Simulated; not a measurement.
# Na4Ag2Sb2, a composed functional: a self-consistent calculation at fixed positions

Program: an electronic-structure code (development build), plane waves with its own PAW datasets. The cell matches entry 7209348 of the Crystallography Open Database, at 1.044 times its volume per atom.

## Input

Lengths are in Å, energies in eV and positions fractional. Keys for the starting density, mixing and convergence are left out.

```yaml
crystal:
  lattice:
    - [4.71380749, 4.0091714, 0.0]
    - [4.71380749, -4.0091714, 0.0]
    - [0.0, 0.0, -5.85725584]
  atoms:
    - { symbol: Na, position: [0.6752, 0.9706, 0.75] }
    - { symbol: Na, position: [0.3248, 0.0294, 0.25] }
    - { symbol: Na, position: [0.9706, 0.6752, 0.25] }
    - { symbol: Na, position: [0.0294, 0.3248, 0.75] }
    - { symbol: Ag, position: [0.5, 0.5, 0.0] }
    - { symbol: Ag, position: [0.5, 0.5, 0.5] }
    - { symbol: Sb, position: [0.2127, 0.7873, 0.75] }
    - { symbol: Sb, position: [0.7873, 0.2127, 0.25] }
kpoints:
  mp_grid: { grid: [3, 3, 3], shift: [0.0, 0.0, 0.5] }
magnetization:
  spin_polarized: false
scf:
  occupations: { method: fermi_dirac }
  lower_state_search: "off"
hamiltonian:
  pseudopotentials: { kind: paw }
  xc: { exchange: r2scan, correlation: pbesol }
basis:
  ecutwfc: 500
```

## Result

- Free energy: -34207.3601 eV per cell, -4275.9200 eV per atom (its zero depends on the PAW datasets)
- Energy extrapolated to zero smearing: -34207.3600 eV per cell
- Valence electrons: 104
- k-points at the start of the run: 8
- Spin: not polarised

Electrons near each atom are the smooth valence density's integral over a sphere (radii in Å: Na 1.40, Ag 1.40, Sb 1.40). The spheres may overlap, only waves up to 11 Å⁻¹ are summed, and the values aren't ionic charges.

| Atom | Electrons |
|---|---|
| Na 1 | 8.19 |
| Na 2 | 8.19 |
| Na 3 | 8.19 |
| Na 4 | 8.19 |
| Ag 5 | 18.06 |
| Ag 6 | 18.06 |
| Sb 7 | 13.17 |
| Sb 8 | 13.17 |

Long-wave Fourier components of the smooth valence density, as its integral over the cell times exp(-iG·r), in electrons:

| h k l | d, Å | Re | Im |
|---|---|---|---|
| 0 1 0 | 6.108 | -19.5 | 0.00 |
| 1 0 0 | 6.108 | -19.5 | 0.00 |
| 1 1 0 | 4.714 | 37.1 | 0.00 |
| 0 1 1 | 4.228 | -11.5 | 0.00 |
| 0 1 -1 | 4.228 | 11.5 | 0.00 |
| 1 0 1 | 4.228 | 11.5 | 0.00 |
| 1 0 -1 | 4.228 | -11.5 | 0.00 |
| 1 -1 0 | 4.009 | 1.89 | 0.00 |
| 1 -1 1 | 3.308 | -17.7 | 0.00 |
| 1 -1 -1 | 3.308 | 17.7 | 0.00 |
| 0 2 0 | 3.054 | 14.3 | 0.00 |
| 2 0 0 | 3.054 | 14.3 | 0.00 |
| 0 0 2 | 2.929 | -18.8 | 0.00 |
| 1 2 0 | 2.926 | -36.3 | 0.00 |

This state isn't known to be the ground state.
